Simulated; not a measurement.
# VK3O8C, a composed functional: a self-consistent calculation at fixed positions

Program: an electronic-structure code (development build), plane waves with its own PAW datasets. The cell is strained, with displaced atoms. It was generated, and needn't be a real material.

## Input

Lengths are in Å, energies in eV and positions fractional. Keys for the starting density, mixing and convergence are left out.

```yaml
crystal:
  lattice:
    - [4.427705, 4.536499, -0.152185]
    - [4.755417, -4.853742, -0.116957]
    - [3.244034, -0.089389, -4.796725]
  atoms:
    - { symbol: V, position: [0.424104, 0.406797, 0.786498] }
    - { symbol: K, position: [0.01606, 0.015553, 0.710044] }
    - { symbol: K, position: [0.772685, 0.331035, 0.153279] }
    - { symbol: K, position: [0.340924, 0.77848, 0.140778] }
    - { symbol: O, position: [0.304396, 0.315158, 0.145442] }
    - { symbol: O, position: [0.675071, 0.676491, 0.709167] }
    - { symbol: O, position: [0.662783, 0.671373, 0.330731] }
    - { symbol: O, position: [0.917219, 0.915174, 0.30461] }
    - { symbol: O, position: [0.43456, 0.166867, 0.717736] }
    - { symbol: O, position: [0.170241, 0.447532, 0.688242] }
    - { symbol: O, position: [0.650281, 0.225252, 0.72216] }
    - { symbol: O, position: [0.253789, 0.646513, 0.714145] }
    - { symbol: C, position: [0.749422, 0.749732, 0.458552] }
kpoints:
  mp_grid: { grid: [3, 3, 4], shift: [0.0, 0.5, 0.0] }
magnetization:
  spin_polarized: false
scf:
  occupations: { method: fermi_dirac }
  lower_state_search: "off"
hamiltonian:
  pseudopotentials: { kind: paw }
  xc: { exchange: pbe, correlation: lyp }
basis:
  ecutwfc: 420
```

## Result

- Free energy: -12328.1197 eV per cell, -948.3169 eV per atom (its zero depends on the PAW datasets)
- Energy extrapolated to zero smearing: -12328.1197 eV per cell
- Valence electrons: 92
- k-points at the start of the run: 19
- Spin: not polarised

Electrons near each atom are the smooth valence density's integral over a sphere (radii in Å: V 1.40, K 1.40, O 0.95, C 1.06). The spheres may overlap, only waves up to 11 Å⁻¹ are summed, and the values aren't ionic charges.

| Atom | Electrons |
|---|---|
| V 1 | 13.85 |
| K 2 | 7.81 |
| K 3 | 7.83 |
| K 4 | 7.85 |
| O 5 | 5.61 |
| O 6 | 6.11 |
| O 7 | 5.89 |
| O 8 | 6.01 |
| O 9 | 5.76 |
| O 10 | 5.61 |
| O 11 | 5.72 |
| O 12 | 5.59 |
| C 13 | 6.45 |

Long-wave Fourier components of the smooth valence density, as its integral over the cell times exp(-iG·r), in electrons:

| h k l | d, Å | Re | Im |
|---|---|---|---|
| 0 1 0 | 6.016 | -11.8 | -2.80 |
| 1 0 0 | 5.660 | -13.6 | -2.40 |
| 0 1 1 | 4.998 | 8.86 | -16.5 |
| 1 0 1 | 4.843 | 6.75 | -17.3 |
| 0 0 1 | 4.699 | -1.60 | 16.5 |
| 1 -1 0 | 4.686 | 18.7 | 0.56 |
| 1 1 1 | 4.441 | -11.9 | 1.55 |
| 1 1 0 | 3.723 | 10.3 | 11.2 |
| 1 -1 1 | 3.336 | -7.13 | 3.61 |
| 0 2 1 | 3.333 | 8.54 | 21.4 |
| 1 -1 -1 | 3.301 | -8.79 | -5.57 |
| 2 0 1 | 3.125 | 7.42 | 21.3 |
| 0 1 -1 | 3.074 | -13.1 | -0.81 |
| 1 0 -1 | 3.010 | -14.1 | 1.15 |

This state isn't known to be the ground state.
